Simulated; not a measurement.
# Cd8K4H4, r2SCAN: a self-consistent calculation at fixed positions

Program: an electronic-structure code (development build), plane waves with its own PAW datasets. The cell is a known structure type with other elements put in, at an estimated volume. It was generated, and needn't be a real material.

## Input

Lengths are in Å, energies in eV and positions fractional. Keys for the starting density, mixing and convergence are left out.

```yaml
crystal:
  lattice:
    - [7.814903, 0.0, 0.0]
    - [0.0, 8.174541, 0.0]
    - [0.0, 0.0, 5.892349]
  atoms:
    - { symbol: Cd, position: [0.2826, 0.0573, 0.25] }
    - { symbol: Cd, position: [0.7174, 0.9427, 0.75] }
    - { symbol: Cd, position: [0.2826, 0.4427, 0.75] }
    - { symbol: Cd, position: [0.7174, 0.5573, 0.25] }
    - { symbol: K, position: [0.3654, 0.4028, 0.25] }
    - { symbol: K, position: [0.6346, 0.5972, 0.75] }
    - { symbol: K, position: [0.3654, 0.0972, 0.75] }
    - { symbol: K, position: [0.6346, 0.9028, 0.25] }
    - { symbol: Cd, position: [0.2623, 0.75, 0.0] }
    - { symbol: Cd, position: [0.7377, 0.25, 0.5] }
    - { symbol: Cd, position: [0.7377, 0.25, 0.0] }
    - { symbol: Cd, position: [0.2623, 0.75, 0.5] }
    - { symbol: H, position: [0.14339, 0.87423, 0.25] }
    - { symbol: H, position: [0.85661, 0.12577, 0.75] }
    - { symbol: H, position: [0.14339, 0.62577, 0.75] }
    - { symbol: H, position: [0.85661, 0.37423, 0.25] }
kpoints:
  mp_grid: { grid: [3, 3, 3], shift: [0.0, 0.5, 0.5] }
magnetization:
  spin_polarized: false
scf:
  occupations: { method: gaussian, width: 0.1765 }
  lower_state_search: "off"
hamiltonian:
  pseudopotentials: { kind: paw }
  xc: r2scan
basis:
  ecutwfc: 500
```

## Result

- Free energy: -72369.8152 eV per cell, -4523.1135 eV per atom (its zero depends on the PAW datasets)
- Energy extrapolated to zero smearing: -72369.7798 eV per cell
- Valence electrons: 200
- k-points at the start of the run: 8
- Spin: not polarised

Electrons near each atom are the smooth valence density's integral over a sphere (radii in Å: Cd 1.40, K 1.40, H 0.66). The spheres may overlap, only waves up to 11 Å⁻¹ are summed, and the values aren't ionic charges.

| Atom | Electrons |
|---|---|
| Cd 1 | 18.90 |
| Cd 2 | 18.90 |
| Cd 3 | 18.90 |
| Cd 4 | 18.90 |
| K 5 | 7.97 |
| K 6 | 7.97 |
| K 7 | 7.97 |
| K 8 | 7.97 |
| Cd 9 | 18.83 |
| Cd 10 | 18.83 |
| Cd 11 | 18.83 |
| Cd 12 | 18.83 |
| H 13 | 0.66 |
| H 14 | 0.66 |
| H 15 | 0.66 |
| H 16 | 0.66 |

Long-wave Fourier components of the smooth valence density, as its integral over the cell times exp(-iG·r), in electrons:

| h k l | d, Å | Re | Im |
|---|---|---|---|
| 1 0 0 | 7.815 | -40.1 | 0.00 |
| 1 1 0 | 5.649 | 35.3 | 0.00 |
| 1 -1 0 | 5.649 | -35.3 | 0.00 |
| 0 2 0 | 4.087 | -7.50 | 0.00 |
| 1 1 1 | 4.078 | -44.7 | 0.00 |
| 1 1 -1 | 4.078 | 44.7 | 0.00 |
| 1 -1 1 | 4.078 | -44.7 | 0.00 |
| 1 -1 -1 | 4.078 | 44.7 | 0.00 |
| 2 0 0 | 3.908 | -122 | 0.00 |
| 1 2 0 | 3.622 | -9.72 | 0.00 |
| 1 -2 0 | 3.622 | -9.72 | 0.00 |
| 2 1 0 | 3.525 | 14.3 | 0.00 |
| 2 -1 0 | 3.525 | -14.3 | 0.00 |
| 0 2 1 | 3.358 | -14.6 | 0.00 |

This state isn't known to be the ground state.
